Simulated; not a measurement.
# LaSn3, r2SCAN: a self-consistent calculation at fixed positions

Program: an electronic-structure code (development build), plane waves with its own PAW datasets. The cell is a known structure type with other elements put in, at an estimated volume. It was generated, and needn't be a real material.

## Input

Lengths are in Å, energies in eV and positions fractional. Keys for the starting density, mixing and convergence are left out.

```yaml
crystal:
  lattice:
    - [4.715295, 0.0, 0.0]
    - [0.0, 4.715295, 0.0]
    - [0.0, 0.0, 4.715295]
  atoms:
    - { symbol: La, position: [0.0, 0.0, 0.0] }
    - { symbol: Sn, position: [0.0, 0.5, 0.5] }
    - { symbol: Sn, position: [0.5, 0.0, 0.5] }
    - { symbol: Sn, position: [0.5, 0.5, 0.0] }
kpoints:
  mp_grid: { grid: [4, 4, 4], shift: [0.5, 0.5, 0.5] }
magnetization:
  spin_polarized: false
scf:
  occupations: { method: gaussian, width: 0.0181 }
  lower_state_search: "off"
hamiltonian:
  pseudopotentials: { kind: paw }
  xc: r2scan
basis:
  ecutwfc: 500
```

## Result

- Free energy: -24382.8235 eV per cell, -6095.7059 eV per atom (its zero depends on the PAW datasets)
- Energy extrapolated to zero smearing: -24382.8235 eV per cell
- Valence electrons: 53
- k-points at the start of the run: 4
- Spin: not polarised

Electrons near each atom are the smooth valence density's integral over a sphere (radii in Å: La 1.40, Sn 1.40). The spheres may overlap, only waves up to 11 Å⁻¹ are summed, and the values aren't ionic charges.

| Atom | Electrons |
|---|---|
| La 1 | 8.28 |
| Sn 2 | 12.26 |
| Sn 3 | 12.26 |
| Sn 4 | 12.26 |

Long-wave Fourier components of the smooth valence density, as its integral over the cell times exp(-iG·r), in electrons:

| h k l | d, Å | Re | Im |
|---|---|---|---|
| 0 0 1 | 4.715 | -3.94 | 0.00 |
| 0 1 0 | 4.715 | -3.94 | 0.00 |
| 1 0 0 | 4.715 | -3.94 | 0.00 |
| 0 1 1 | 3.334 | -4.26 | 0.00 |
| 0 1 -1 | 3.334 | -4.26 | 0.00 |
| 1 0 1 | 3.334 | -4.26 | 0.00 |
| 1 0 -1 | 3.334 | -4.26 | 0.00 |
| 1 1 0 | 3.334 | -4.26 | 0.00 |
| 1 -1 0 | 3.334 | -4.26 | 0.00 |
| 1 1 1 | 2.722 | 25.6 | 0.00 |
| 1 1 -1 | 2.722 | 25.6 | 0.00 |
| 1 -1 1 | 2.722 | 25.6 | 0.00 |
| 1 -1 -1 | 2.722 | 25.6 | 0.00 |
| 0 0 2 | 2.358 | 21.5 | 0.00 |

This state isn't known to be the ground state.
